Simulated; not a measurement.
# S6Zn6K2, a composed functional: a self-consistent calculation at fixed positions

Program: an electronic-structure code (development build), plane waves with its own PAW datasets. The cell is a known structure type with other elements put in, then strained and with its atoms displaced. It was generated, and needn't be a real material.

## Input

Lengths are in Å, energies in eV and positions fractional. Keys for the starting density, mixing and convergence are left out.

```yaml
crystal:
  lattice:
    - [2.215788, 3.716855, -0.094524]
    - [-2.18267, 3.697734, 0.089642]
    - [-0.909522, -0.01392, 19.990793]
  atoms:
    - { symbol: S, position: [0.343675, 0.289388, 0.587399] }
    - { symbol: S, position: [0.687928, 0.661546, 0.101182] }
    - { symbol: S, position: [0.350386, 0.342752, 0.921894] }
    - { symbol: S, position: [0.711888, 0.689276, 0.419132] }
    - { symbol: Zn, position: [0.206373, 0.396803, 0.122536] }
    - { symbol: Zn, position: [0.720638, 0.68791, 0.624006] }
    - { symbol: Zn, position: [0.395814, 0.361318, 0.356141] }
    - { symbol: Zn, position: [0.602889, 0.72145, 0.870658] }
    - { symbol: Zn, position: [0.3074, 0.376577, 0.749165] }
    - { symbol: Zn, position: [0.740137, 0.5916, 0.259962] }
    - { symbol: S, position: [0.314754, 0.36216, 0.248427] }
    - { symbol: S, position: [0.660949, 0.677242, 0.746305] }
    - { symbol: K, position: [0.014925, 0.051207, 0.002967] }
    - { symbol: K, position: [0.975728, 0.016871, 0.507245] }
kpoints:
  mp_grid: { grid: [5, 5, 1], shift: [0.0, 0.5, 0.0] }
magnetization:
  spin_polarized: false
scf:
  occupations: { method: methfessel_paxton, width: 0.0641 }
  lower_state_search: "off"
hamiltonian:
  pseudopotentials: { kind: paw }
  xc:
    exchange: { pbe: { weight: 1.0, kappa: 1.165, mu: 0.2508 } }
    correlation: lyp
basis:
  ecutwfc: 420
```

## Result

- Free energy: -28599.6552 eV per cell, -2042.8325 eV per atom (its zero depends on the PAW datasets)
- Energy extrapolated to zero smearing: -28599.6554 eV per cell
- Valence electrons: 126
- k-points at the start of the run: 13
- Spin: not polarised

Electrons near each atom are the smooth valence density's integral over a sphere (radii in Å: S 1.32, Zn 1.40, K 1.40). The spheres may overlap, only waves up to 11 Å⁻¹ are summed, and the values aren't ionic charges.

| Atom | Electrons |
|---|---|
| S 1 | 5.32 |
| S 2 | 5.52 |
| S 3 | 5.27 |
| S 4 | 5.19 |
| Zn 5 | 11.45 |
| Zn 6 | 11.12 |
| Zn 7 | 11.14 |
| Zn 8 | 10.95 |
| Zn 9 | 11.05 |
| Zn 10 | 11.17 |
| S 11 | 5.51 |
| S 12 | 5.36 |
| K 13 | 7.92 |
| K 14 | 7.95 |

Long-wave Fourier components of the smooth valence density, as its integral over the cell times exp(-iG·r), in electrons:

| h k l | d, Å | Re | Im |
|---|---|---|---|
| 0 0 1 | 19.935 | -0.23 | -0.88 |
| 0 0 2 | 9.968 | -9.80 | -1.38 |
| 0 0 3 | 6.645 | 3.23 | 2.97 |
| 0 0 4 | 4.984 | -6.98 | -8.13 |
| 0 0 5 | 3.987 | -7.66 | 4.57 |
| 1 0 0 | 3.789 | -15.9 | 1.81 |
| 1 0 -1 | 3.775 | 4.90 | -1.56 |
| 0 1 0 | 3.760 | -31.7 | 1.38 |
| 0 1 1 | 3.746 | -11.1 | 7.38 |
| 1 1 0 | 3.707 | -28.0 | 1.02 |
| 1 0 1 | 3.672 | -0.72 | -14.2 |
| 0 1 -1 | 3.646 | 8.32 | -9.70 |
| 1 1 -1 | 3.645 | -5.73 | -3.50 |
| 1 1 1 | 3.644 | 3.21 | -7.84 |

This state isn't known to be the ground state.
